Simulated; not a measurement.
# NSiH, CAM-B3LYP: a self-consistent calculation at fixed positions

Program: an electronic-structure code (development build), plane waves with its own PAW datasets. The system is an isolated atom, molecule or cluster in a periodic box.

## Input

Lengths are in Å, energies in eV and positions fractional. Keys for the starting density, mixing and convergence are left out.

```yaml
crystal:
  lattice:
    - [13.615918, 0.0, 0.0]
    - [0.0, 13.779838, 0.0]
    - [0.0, 0.0, 11.838706]
  atoms:
    - { symbol: "N", position: [0.427399505, 0.422315314, 0.5084398] }
    - { symbol: Si, position: [0.491402714, 0.50644484, 0.502456971] }
    - { symbol: H, position: [0.572600495, 0.577684686, 0.4915602] }
kpoints:
  mp_grid: { grid: [1, 1, 1], shift: [0, 0, 0] }
magnetization:
  spin_polarized: false
scf:
  occupations: { method: fixed }
hamiltonian:
  pseudopotentials: { kind: paw }
  xc: cam_b3lyp
basis:
  ecutwfc: 420
```

## Result

- Free energy: -1035.8026 eV per cell, -345.2675 eV per atom (its zero depends on the PAW datasets)
- Valence electrons: 10
- k-points at the start of the run: 1
- Spin: not polarised

Electrons near each atom are the smooth valence density's integral over a sphere (radii in Å: N 1.02, Si 1.40, H 0.66). The spheres may overlap, only waves up to 11 Å⁻¹ are summed, and the values aren't ionic charges.

| Atom | Electrons |
|---|---|
| N 1 | 4.86 |
| Si 2 | 4.61 |
| H 3 | 0.68 |

Long-wave Fourier components of the smooth valence density, as its integral over the cell times exp(-iG·r), in electrons:

| h k l | d, Å | Re | Im |
|---|---|---|---|
| 0 1 0 | 13.780 | -8.89 | -2.03 |
| 1 0 0 | 13.616 | -8.96 | -2.20 |
| 0 0 1 | 11.839 | -9.51 | 0.29 |
| 1 1 0 | 9.685 | 6.69 | 3.68 |
| 1 -1 0 | 9.685 | 9.28 | 0.15 |
| 0 1 1 | 8.980 | 8.62 | 1.70 |
| 0 1 -1 | 8.980 | 8.30 | 2.21 |
| 1 0 1 | 8.934 | 8.68 | 1.85 |
| 1 0 -1 | 8.934 | 8.38 | 2.37 |
| 1 1 1 | 7.496 | -6.61 | -3.35 |
| 1 1 -1 | 7.496 | -6.08 | -3.71 |
| 1 -1 1 | 7.496 | -8.84 | 0.14 |
| 1 -1 -1 | 7.496 | -8.86 | -0.40 |
| 0 2 0 | 6.890 | 6.06 | 3.31 |

This state isn't known to be the ground state.
